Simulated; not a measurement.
# Ag3SI, r2SCAN: a self-consistent calculation at fixed positions

Program: an electronic-structure code (development build), plane waves with its own PAW datasets. The cell is strained, with displaced atoms. It was generated, and needn't be a real material.

## Input

Lengths are in Å, energies in eV and positions fractional. Keys for the starting density, mixing and convergence are left out.

```yaml
crystal:
  lattice:
    - [4.622758, -0.186731, -0.035256]
    - [-0.186731, 5.014083, 0.136531]
    - [-0.035256, 0.136531, 4.757856]
  atoms:
    - { symbol: Ag, position: [0.486084, 0.506715, 0.001478] }
    - { symbol: Ag, position: [0.999517, 0.494455, 0.518431] }
    - { symbol: Ag, position: [0.486558, 0.003861, 0.484048] }
    - { symbol: S, position: [0.496159, 0.494691, 0.490651] }
    - { symbol: I, position: [0.007439, 0.998501, 0.978915] }
kpoints:
  mp_grid: { grid: [4, 4, 4], shift: [0.0, 0.0, 0.0] }
magnetization:
  spin_polarized: false
scf:
  occupations: { method: fermi_dirac }
  lower_state_search: "off"
hamiltonian:
  pseudopotentials: { kind: paw }
  xc: r2scan
basis:
  ecutwfc: 500
```

## Result

- Free energy: -31245.9669 eV per cell, -6249.1934 eV per atom (its zero depends on the PAW datasets)
- Energy extrapolated to zero smearing: -31245.9666 eV per cell
- Valence electrons: 80
- k-points at the start of the run: 36
- Spin: not polarised

Electrons near each atom are the smooth valence density's integral over a sphere (radii in Å: Ag 1.40, S 1.32, I 1.40). The spheres may overlap, only waves up to 11 Å⁻¹ are summed, and the values aren't ionic charges.

| Atom | Electrons |
|---|---|
| Ag 1 | 18.10 |
| Ag 2 | 18.17 |
| Ag 3 | 17.98 |
| S 4 | 5.77 |
| I 5 | 15.10 |

Long-wave Fourier components of the smooth valence density, as the integral over the cell of the density times exp(-iG·r), in electrons:

| h k l | d, Å | Re | Im |
|---|---|---|---|
| 0 1 0 | 4.997 | -6.76 | -0.30 |
| 0 0 1 | 4.752 | -6.61 | 1.62 |
| 1 0 0 | 4.612 | -6.52 | -3.38 |
| 0 1 1 | 3.542 | 0.72 | 0.47 |
| 1 -1 0 | 3.527 | 0.78 | 0.05 |
| 0 1 -1 | 3.353 | 0.44 | 2.73 |
| 1 0 -1 | 3.329 | 0.55 | -5.20 |
| 1 0 1 | 3.290 | 0.36 | 4.13 |
| 1 1 0 | 3.266 | 0.46 | -0.93 |
| 1 -1 -1 | 2.900 | 44.0 | 1.19 |
| 1 -1 1 | 2.769 | 42.4 | 2.75 |
| 1 1 1 | 2.727 | 42.1 | 2.00 |
| 1 1 -1 | 2.658 | 41.2 | 0.40 |
| 0 2 0 | 2.498 | 42.8 | -0.42 |

This state isn't known to be the ground state.
